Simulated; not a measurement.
# S2N2O4H8, r2SCAN: a self-consistent calculation at fixed positions

Program: an electronic-structure code (development build), plane waves with its own PAW datasets. The cell is a known structure type with other elements put in, then strained and with its atoms displaced. It was generated, and needn't be a real material.

## Input

Lengths are in Å, energies in eV and positions fractional. Keys for the starting density, mixing and convergence are left out.

```yaml
crystal:
  lattice:
    - [6.298896, -0.016701, 0.003653]
    - [-0.016701, 6.314652, -0.009764]
    - [0.002164, -0.005785, 3.75388]
  atoms:
    - { symbol: S, position: [0.486166, 0.016711, 0.65078] }
    - { symbol: S, position: [0.011831, 0.511316, 0.353502] }
    - { symbol: "N", position: [0.008971, 0.007243, 0.035726] }
    - { symbol: "N", position: [0.497252, 0.496947, 0.997958] }
    - { symbol: O, position: [0.356048, 0.132231, 0.396953] }
    - { symbol: O, position: [0.142269, 0.651477, 0.609354] }
    - { symbol: O, position: [0.650202, 0.850826, 0.405641] }
    - { symbol: O, position: [0.862673, 0.36636, 0.62069] }
    - { symbol: H, position: [0.124642, 0.038967, 0.141629] }
    - { symbol: H, position: [0.050041, 0.873051, 0.832432] }
    - { symbol: H, position: [0.878264, 0.977546, 0.125681] }
    - { symbol: H, position: [0.973749, 0.130945, 0.830459] }
    - { symbol: H, position: [0.64866, 0.44968, 0.859585] }
    - { symbol: H, position: [0.535334, 0.635727, 0.158295] }
    - { symbol: H, position: [0.375021, 0.538466, 0.830573] }
    - { symbol: H, position: [0.461679, 0.357248, 0.156783] }
kpoints:
  mp_grid: { grid: [3, 3, 5], shift: [0.0, 0.0, 0.0] }
magnetization:
  spin_polarized: false
scf:
  occupations: { method: tetrahedron }
  lower_state_search: "off"
hamiltonian:
  pseudopotentials: { kind: paw }
  xc: r2scan
basis:
  ecutwfc: 500
```

## Result

- Free energy: -4979.8494 eV per cell, -311.2406 eV per atom (its zero depends on the PAW datasets)
- Valence electrons: 54
- k-points at the start of the run: 23
- Spin: not polarised

Electrons near each atom are the smooth valence density's integral over a sphere (radii in Å: S 1.32, N 1.02, O 0.95, H 0.66). The spheres may overlap, only waves up to 11 Å⁻¹ are summed, and the values aren't ionic charges.

| Atom | Electrons |
|---|---|
| S 1 | 6.69 |
| S 2 | 6.53 |
| N 3 | 5.78 |
| N 4 | 5.51 |
| O 5 | 5.93 |
| O 6 | 5.83 |
| O 7 | 5.61 |
| O 8 | 5.70 |
| H 9 | 1.33 |
| H 10 | 0.71 |
| H 11 | 1.17 |
| H 12 | 0.77 |
| H 13 | 0.77 |
| H 14 | 0.82 |
| H 15 | 0.92 |
| H 16 | 0.83 |

Long-wave Fourier components of the smooth valence density, as its integral over the cell times exp(-iG·r), in electrons:

| h k l | d, Å | Re | Im |
|---|---|---|---|
| 0 1 0 | 6.315 | 0.17 | 0.19 |
| 1 0 0 | 6.299 | 0.51 | -1.06 |
| 1 -1 0 | 4.471 | -3.73 | -1.39 |
| 1 1 0 | 4.448 | -3.95 | -0.37 |
| 0 0 1 | 3.754 | -8.66 | 0.15 |
| 0 1 -1 | 3.231 | -0.63 | 3.11 |
| 1 0 1 | 3.226 | -0.17 | 2.59 |
| 1 0 -1 | 3.223 | 0.33 | -2.52 |
| 0 1 1 | 3.222 | -0.02 | -5.24 |
| 0 2 0 | 3.157 | 10.2 | -1.10 |
| 2 0 0 | 3.149 | 9.91 | -0.18 |
| 1 -1 1 | 2.879 | 15.8 | -7.86 |
| 1 -1 -1 | 2.871 | 15.0 | 8.52 |
| 1 1 -1 | 2.871 | 16.0 | -6.45 |

This state isn't known to be the ground state.
